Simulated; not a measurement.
# NaScO2, PBE: a self-consistent calculation at fixed positions

Program: an electronic-structure code (development build), plane waves with its own PAW datasets. The cell matches entry 1537430 of the Crystallography Open Database, at 1.001 times its volume per atom.

## Input

Lengths are in Å, energies in eV and positions fractional. Keys for the starting density, mixing and convergence are left out.

```yaml
crystal:
  lattice:
    - [3.167274, 0.0, 0.0]
    - [-1.583637, 2.742943, 0.0]
    - [0.0, -1.828625, 5.425512]
  atoms:
    - { symbol: Na, position: [0.5, 0.0, 0.5] }
    - { symbol: Sc, position: [0.0, 0.0, 0.0] }
    - { symbol: O, position: [0.262, 0.524, 0.786] }
    - { symbol: O, position: [0.738, 0.476, 0.214] }
kpoints:
  mp_grid: { grid: [7, 7, 4], shift: [0.0, 0.5, 0.5] }
magnetization:
  spin_polarized: false
scf:
  occupations: { method: fermi_dirac }
  lower_state_search: "off"
hamiltonian:
  pseudopotentials: { kind: paw }
  xc: pbe
basis:
  ecutwfc: 420
```

## Result

- Free energy: -4763.4794 eV per cell, -1190.8698 eV per atom (its zero depends on the PAW datasets)
- Energy extrapolated to zero smearing: -4763.4794 eV per cell
- Valence electrons: 32
- k-points at the start of the run: 56
- Spin: not polarised

Electrons near each atom are the smooth valence density's integral over a sphere (radii in Å: Na 1.40, Sc 1.40, O 0.95). The spheres may overlap, only waves up to 11 Å⁻¹ are summed, and the values aren't ionic charges.

| Atom | Electrons |
|---|---|
| Na 1 | 8.49 |
| Sc 2 | 9.94 |
| O 3 | 5.70 |
| O 4 | 5.70 |

Long-wave Fourier components of the smooth valence density, as its integral over the cell times exp(-iG·r), in electrons:

| h k l | d, Å | Re | Im |
|---|---|---|---|
| 0 0 1 | 5.426 | 3.43 | 0.00 |
| 0 0 2 | 2.713 | 4.55 | 0.00 |
| 0 1 -1 | 2.705 | -1.29 | 0.00 |
| 1 0 0 | 2.705 | -1.29 | 0.00 |
| 1 -1 0 | 2.705 | -1.29 | 0.00 |
| 0 1 0 | 2.599 | 3.71 | 0.00 |
| 1 0 -1 | 2.599 | 3.71 | 0.00 |
| 1 -1 1 | 2.599 | 3.71 | 0.00 |
| 0 1 -2 | 2.274 | 17.5 | 0.00 |
| 1 0 1 | 2.274 | 17.5 | 0.00 |
| 1 -1 -1 | 2.274 | 17.5 | 0.00 |
| 0 1 1 | 2.098 | -3.55 | 0.00 |
| 1 0 -2 | 2.098 | -3.55 | 0.00 |
| 1 -1 2 | 2.098 | -3.55 | 0.00 |

This state isn't known to be the ground state.
